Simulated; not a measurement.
# Co3S2Sn2, r2SCAN +U: a self-consistent calculation at fixed positions

Program: an electronic-structure code (development build), plane waves with its own PAW datasets. The cell is strained, with displaced atoms. It was generated, and needn't be a real material.

## Input

Lengths are in Å, energies in eV and positions fractional. Keys for the starting density, mixing and convergence are left out.

```yaml
crystal:
  lattice:
    - [2.643305, 4.88556, 0.068735]
    - [-2.819474, 4.987272, -0.098364]
    - [0.195206, -3.304913, 4.403207]
  atoms:
    - { symbol: Co, position: [0.034719, 0.949551, 0.476778], spin: 3.0 }
    - { symbol: Co, position: [0.469599, 0.021412, 0.487871], spin: 3.0 }
    - { symbol: Co, position: [0.984207, 0.48973, 0.480587], spin: 3.0 }
    - { symbol: S, position: [0.269665, 0.268528, 0.85469] }
    - { symbol: S, position: [0.681549, 0.734771, 0.148177] }
    - { symbol: Sn, position: [0.515457, 0.518756, 0.544668] }
    - { symbol: Sn, position: [0.00198, 0.006944, 0.991196] }
kpoints:
  mp_grid: { grid: [4, 4, 4], shift: [0.0, 0.5, 0.0] }
magnetization:
  spin_polarized: true
scf:
  occupations: { method: fermi_dirac }
hamiltonian:
  pseudopotentials: { kind: paw }
  xc: r2scan
  hubbard:
    projectors: all-electron-ortho-atomic
    sites: [{ species: Co, l: d, u_eff: 6.82 }]
basis:
  ecutwfc: 500
```

## Result

- Free energy: -29276.8828 eV per cell, -4182.4118 eV per atom (its zero depends on the PAW datasets)
- Energy extrapolated to zero smearing: -29276.8568 eV per cell
- Valence electrons: 91
- k-points at the start of the run: 32
- Spin: collinear
- Total spin moment of the cell: about 4.6 μB

Electrons near each atom are the smooth valence density's integral over a sphere (radii in Å: Co 1.39, S 1.32, Sn 1.40). The spheres may overlap, only waves up to 11 Å⁻¹ are summed, and the values aren't ionic charges. The spin moments are the program's own, from other spheres that don't overlap.

| Atom | Electrons | Spin moment, μB |
|---|---|---|
| Co 1 | 16.78 | 1.78 |
| Co 2 | 17.08 | 1.57 |
| Co 3 | 16.68 | 1.74 |
| S 4 | 5.50 | -0.14 |
| S 5 | 5.64 | -0.11 |
| Sn 6 | 12.27 | -0.09 |
| Sn 7 | 12.24 | -0.03 |

Long-wave Fourier components of the smooth valence density, as its integral over the cell times exp(-iG·r), in electrons:

| h k l | d, Å | Re | Im |
|---|---|---|---|
| 1 1 -1 | 4.627 | 12.6 | -1.19 |
| 1 0 0 | 4.500 | 12.3 | -3.98 |
| 0 1 0 | 4.467 | 12.9 | 2.41 |
| 0 0 1 | 4.387 | -38.2 | -1.60 |
| 0 1 -1 | 4.013 | -0.41 | 0.39 |
| 1 1 0 | 3.939 | -1.42 | -5.34 |
| 1 0 -1 | 3.736 | -0.62 | 6.87 |
| 1 2 -1 | 2.863 | 8.23 | -7.45 |
| 2 1 -1 | 2.772 | 7.71 | 3.00 |
| 1 0 1 | 2.762 | 5.05 | -0.58 |
| 1 1 -2 | 2.743 | 4.86 | 1.59 |
| 1 -1 0 | 2.726 | 6.09 | -9.32 |
| 0 1 1 | 2.653 | 6.11 | -5.20 |
| 1 2 -2 | 2.438 | 13.8 | 1.28 |

This state isn't known to be the ground state.
